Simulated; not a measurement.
# RbSb3Zn4, PBE: a self-consistent calculation at fixed positions

Program: an electronic-structure code (development build), plane waves with its own PAW datasets. The cell is disordered. It was generated, and needn't be a real material.

## Input

Lengths are in Å, energies in eV and positions fractional. Keys for the starting density, mixing and convergence are left out.

```yaml
crystal:
  lattice:
    - [6.382758, -0.038791, -0.352804]
    - [0.207788, 5.590466, -0.128259]
    - [0.719821, 0.71398, 6.195309]
  atoms:
    - { symbol: Rb, position: [0.572575, 0.244601, 0.015022] }
    - { symbol: Sb, position: [0.759888, 0.115684, 0.517333] }
    - { symbol: Sb, position: [0.101913, 0.366645, 0.758031] }
    - { symbol: Sb, position: [0.802457, 0.695323, 0.262224] }
    - { symbol: Zn, position: [0.498541, 0.697101, 0.620651] }
    - { symbol: Zn, position: [0.242609, 0.599051, 0.301667] }
    - { symbol: Zn, position: [0.081434, 0.091652, 0.187143] }
    - { symbol: Zn, position: [0.991322, 0.851902, 0.841569] }
kpoints:
  mp_grid: { grid: [3, 3, 3], shift: [0.0, 0.0, 0.5] }
magnetization:
  spin_polarized: false
scf:
  occupations: { method: fermi_dirac }
  lower_state_search: "off"
hamiltonian:
  pseudopotentials: { kind: paw }
  xc: pbe
basis:
  ecutwfc: 420
```

## Result

- Free energy: -35995.1331 eV per cell, -4499.3916 eV per atom (its zero depends on the PAW datasets)
- Energy extrapolated to zero smearing: -35995.0640 eV per cell
- Valence electrons: 102
- k-points at the start of the run: 14
- Spin: not polarised

Electrons near each atom are the smooth valence density's integral over a sphere (radii in Å: Rb 1.40, Sb 1.40, Zn 1.40). The spheres may overlap, only waves up to 11 Å⁻¹ are summed, and the values aren't ionic charges.

| Atom | Electrons |
|---|---|
| Rb 1 | 7.50 |
| Sb 2 | 13.06 |
| Sb 3 | 12.98 |
| Sb 4 | 13.03 |
| Zn 5 | 10.96 |
| Zn 6 | 10.96 |
| Zn 7 | 11.06 |
| Zn 8 | 11.03 |

Long-wave Fourier components of the smooth valence density, as its integral over the cell times exp(-iG·r), in electrons:

| h k l | d, Å | Re | Im |
|---|---|---|---|
| 1 0 0 | 6.379 | 19.0 | 5.03 |
| 0 0 1 | 6.239 | -7.34 | -2.98 |
| 0 1 0 | 5.568 | 0.13 | 6.23 |
| 1 0 1 | 4.592 | 12.4 | -9.22 |
| 0 1 1 | 4.362 | 9.76 | -6.17 |
| 1 0 -1 | 4.339 | 7.71 | -7.17 |
| 1 1 0 | 4.252 | 6.74 | 9.36 |
| 1 -1 0 | 4.140 | 11.1 | 17.7 |
| 0 1 -1 | 3.974 | -3.14 | -5.64 |
| 1 1 1 | 3.707 | -3.50 | 0.72 |
| 1 -1 -1 | 3.503 | 19.6 | -17.9 |
| 1 -1 1 | 3.399 | -0.47 | -27.9 |
| 1 1 -1 | 3.348 | -4.79 | 3.72 |
| 2 0 0 | 3.189 | 2.01 | -12.7 |

This state isn't known to be the ground state.
